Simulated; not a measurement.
# Fe2Ti4Se8, PBE: a self-consistent calculation at fixed positions

Program: an electronic-structure code (development build), plane waves with its own PAW datasets. The cell is disordered. It was generated, and needn't be a real material.

## Input

Lengths are in Å, energies in eV and positions fractional. Keys for the starting density, mixing and convergence are left out.

```yaml
crystal:
  lattice:
    - [6.544342, -0.908879, 0.73205]
    - [-1.68587, 6.676277, -0.813875]
    - [-0.011851, 0.898672, 7.528395]
  atoms:
    - { symbol: Fe, position: [0.806965, 0.823399, 0.371761] }
    - { symbol: Fe, position: [0.320489, 0.980858, 0.170238] }
    - { symbol: Ti, position: [0.112934, 0.64997, 0.909268] }
    - { symbol: Ti, position: [0.188304, 0.169603, 0.49779] }
    - { symbol: Ti, position: [0.586389, 0.741106, 0.031245] }
    - { symbol: Ti, position: [0.814326, 0.483334, 0.595898] }
    - { symbol: Se, position: [0.253512, 0.34524, 0.141603] }
    - { symbol: Se, position: [0.298049, 0.662157, 0.532544] }
    - { symbol: Se, position: [0.636363, 0.263353, 0.935391] }
    - { symbol: Se, position: [0.953768, 0.119818, 0.950618] }
    - { symbol: Se, position: [0.705717, 0.968206, 0.68757] }
    - { symbol: Se, position: [0.384126, 0.420242, 0.783939] }
    - { symbol: Se, position: [0.777402, 0.495924, 0.204302] }
    - { symbol: Se, position: [0.809652, 0.184079, 0.329986] }
kpoints:
  mp_grid: { grid: [3, 3, 3], shift: [0.0, 0.5, 0.5] }
magnetization:
  spin_polarized: false
scf:
  occupations: { method: fermi_dirac }
  lower_state_search: "off"
hamiltonian:
  pseudopotentials: { kind: paw }
  xc: pbe
basis:
  ecutwfc: 420
```

## Result

- Free energy: -62705.5290 eV per cell, -4478.9664 eV per atom (its zero depends on the PAW datasets)
- Energy extrapolated to zero smearing: -62705.1628 eV per cell
- Valence electrons: 208
- k-points at the start of the run: 14
- Spin: not polarised

Electrons near each atom are the smooth valence density's integral over a sphere (radii in Å: Fe 1.40, Ti 1.40, Se 1.40). The spheres may overlap, only waves up to 11 Å⁻¹ are summed, and the values aren't ionic charges.

| Atom | Electrons |
|---|---|
| Fe 1 | 15.31 |
| Fe 2 | 15.06 |
| Ti 3 | 10.43 |
| Ti 4 | 10.38 |
| Ti 5 | 10.50 |
| Ti 6 | 10.42 |
| Se 7 | 14.96 |
| Se 8 | 14.78 |
| Se 9 | 14.96 |
| Se 10 | 14.92 |
| Se 11 | 14.84 |
| Se 12 | 15.00 |
| Se 13 | 15.08 |
| Se 14 | 14.99 |

Long-wave Fourier components of the smooth valence density, as its integral over the cell times exp(-iG·r), in electrons:

| h k l | d, Å | Re | Im |
|---|---|---|---|
| 0 0 1 | 7.545 | 13.9 | -11.6 |
| 0 1 0 | 6.398 | -4.47 | -17.9 |
| 1 0 0 | 6.108 | -1.35 | 17.7 |
| 1 -1 0 | 5.634 | 7.27 | 19.3 |
| 1 0 1 | 4.994 | -4.46 | -16.7 |
| 0 1 1 | 4.969 | -4.86 | -28.0 |
| 0 1 -1 | 4.795 | -1.54 | -9.88 |
| 1 -1 1 | 4.647 | -18.1 | -10.5 |
| 1 0 -1 | 4.535 | -14.0 | 4.85 |
| 1 -1 -1 | 4.392 | 16.8 | -7.10 |
| 0 0 2 | 3.772 | 5.66 | -1.90 |
| 1 1 0 | 3.754 | 8.00 | 6.43 |
| 1 1 1 | 3.476 | -26.9 | 14.2 |
| 1 -2 0 | 3.429 | 6.31 | 28.2 |

This state isn't known to be the ground state.
